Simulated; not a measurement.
# BrNd, PBE +U with spin-orbit coupling: a self-consistent calculation at fixed positions

Program: an electronic-structure code (development build), plane waves with its own PAW datasets. The cell is a known structure type with other elements put in, at an estimated volume. It was generated, and needn't be a real material.

## Input

Lengths are in Å, energies in eV and positions fractional. Keys for the starting density, mixing and convergence are left out.

```yaml
crystal:
  lattice:
    - [0.0, 3.184527, 3.184527]
    - [3.184527, 0.0, 3.184527]
    - [3.184527, 3.184527, 0.0]
  atoms:
    - { symbol: Br, position: [0.5, 0.5, 0.5] }
    - { symbol: Nd, position: [0.0, 0.0, 0.0], spin: 3, spin_axis: [0.70711, 0.70711, 0.0] }
kpoints:
  mp_grid: { grid: [5, 5, 5], shift: [0.0, 0.0, 0.0] }
magnetization:
  noncollinear: true
  spin_orbit: true
scf:
  occupations: { method: gaussian, width: 0.0167 }
hamiltonian:
  pseudopotentials: { kind: paw_fr }
  xc: pbe
  hubbard:
    projectors: all-electron-ortho-atomic
    sites: [{ species: Nd, l: f, u_eff: 4.52 }]
basis:
  ecutwfc: 420
```

## Result

- Free energy: -10123.6436 eV per cell, -5061.8218 eV per atom (its zero depends on the PAW datasets)
- Energy extrapolated to zero smearing: -10123.6436 eV per cell
- Valence electrons: 21
- k-points at the start of the run: 27
- Spin: spinor wavefunctions
- Total spin moment of the cell: about (3.0, 3.0, 0.0) μB

Electrons near each atom are the smooth valence density's integral over a sphere (radii in Å: Br 1.40, Nd 1.40). The spheres may overlap, only waves up to 11 Å⁻¹ are summed, and the values aren't ionic charges. The spin moments are the program's own, under a smooth weight round each atom that overlaps its neighbours', so an atom can show some of a neighbour's spin and they needn't add up to the total.

| Atom | Electrons | Spin moment (x, y, z), μB |
|---|---|---|
| Br 1 | 6.13 | 0.01, 0.01, 0.00 |
| Nd 2 | 11.69 | 2.51, 2.51, 0.00 |

Eigenvalues of the Hubbard occupation matrices (spin and orbital together):

- Nd 2 4f: 0.00 0.00 0.00 0.00 0.00 0.00 0.00 0.00 0.00 0.00 0.96 0.98 0.98 0.98

Long-wave Fourier components of the smooth valence density, as its integral over the cell times exp(-iG·r), in electrons:

| h k l | d, Å | Re | Im |
|---|---|---|---|
| 0 0 1 | 3.677 | 4.46 | 0.00 |
| 0 1 0 | 3.677 | 4.45 | 0.00 |
| 1 0 0 | 3.677 | 4.45 | 0.00 |
| 1 1 1 | 3.677 | 4.46 | 0.00 |
| 0 1 1 | 3.184 | 10.4 | 0.00 |
| 1 0 1 | 3.184 | 10.4 | 0.00 |
| 1 1 0 | 3.184 | 10.4 | 0.00 |
| 0 1 -1 | 2.252 | 5.74 | 0.00 |
| 1 0 -1 | 2.252 | 5.74 | 0.00 |
| 1 1 2 | 2.252 | 5.73 | 0.00 |
| 1 2 1 | 2.252 | 5.74 | 0.00 |
| 1 -1 0 | 2.252 | 5.74 | 0.00 |
| 2 1 1 | 2.252 | 5.74 | 0.00 |
| 1 2 2 | 1.920 | 2.49 | 0.00 |

This state isn't known to be the ground state. An open f shell has many self-consistent states, and a run often ends in a higher one.
